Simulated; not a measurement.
# Ag2InLa, PBE: a self-consistent calculation at fixed positions

Program: an electronic-structure code (development build), plane waves with its own PAW datasets. The cell is strained, with displaced atoms. It was generated, and needn't be a real material.

## Input

Lengths are in Å, energies in eV and positions fractional. Keys for the starting density, mixing and convergence are left out.

```yaml
crystal:
  lattice:
    - [-0.028257, 3.536606, 3.550238]
    - [3.568563, -0.045241, 3.567222]
    - [3.556601, 3.541627, -0.033278]
  atoms:
    - { symbol: Ag, position: [0.243371, 0.266301, 0.240043] }
    - { symbol: Ag, position: [0.739437, 0.739628, 0.773406] }
    - { symbol: In, position: [0.012235, 0.984445, 0.979286] }
    - { symbol: La, position: [0.487652, 0.50193, 0.50913] }
kpoints:
  mp_grid: { grid: [4, 4, 4], shift: [0.0, 0.5, 0.0] }
magnetization:
  spin_polarized: false
scf:
  occupations: { method: fermi_dirac }
  lower_state_search: "off"
hamiltonian:
  pseudopotentials: { kind: paw }
  xc: pbe
basis:
  ecutwfc: 420
```

## Result

- Free energy: -27030.4594 eV per cell, -6757.6149 eV per atom (its zero depends on the PAW datasets)
- Energy extrapolated to zero smearing: -27030.4306 eV per cell
- Valence electrons: 62
- k-points at the start of the run: 32
- Spin: not polarised

Electrons near each atom are the smooth valence density's integral over a sphere (radii in Å: Ag 1.40, In 1.40, La 1.40). The spheres may overlap, only waves up to 11 Å⁻¹ are summed, and the values aren't ionic charges.

| Atom | Electrons |
|---|---|
| Ag 1 | 18.11 |
| Ag 2 | 18.11 |
| In 3 | 11.45 |
| La 4 | 8.26 |

Long-wave Fourier components of the smooth valence density, as the integral over the cell of the density times exp(-iG·r), in electrons:

| h k l | d, Å | Re | Im |
|---|---|---|---|
| 0 1 0 | 4.152 | 0.77 | 1.05 |
| 0 0 1 | 4.134 | 6.46 | 1.46 |
| 1 0 0 | 4.126 | 2.98 | -1.23 |
| 1 1 1 | 4.083 | 3.01 | 1.38 |
| 0 1 1 | 3.576 | -14.6 | 3.32 |
| 1 1 0 | 3.575 | -14.3 | -0.47 |
| 1 0 1 | 3.561 | -14.3 | 0.24 |
| 0 1 -1 | 2.541 | 30.8 | 0.43 |
| 1 -1 0 | 2.538 | 30.9 | 0.74 |
| 1 0 -1 | 2.534 | 30.6 | 1.16 |
| 1 2 1 | 2.523 | 30.7 | 0.99 |
| 1 1 2 | 2.509 | 30.3 | 0.55 |
| 2 1 1 | 2.505 | 30.6 | 1.72 |
| 1 1 -1 | 2.164 | -0.31 | -1.09 |

This state isn't known to be the ground state.
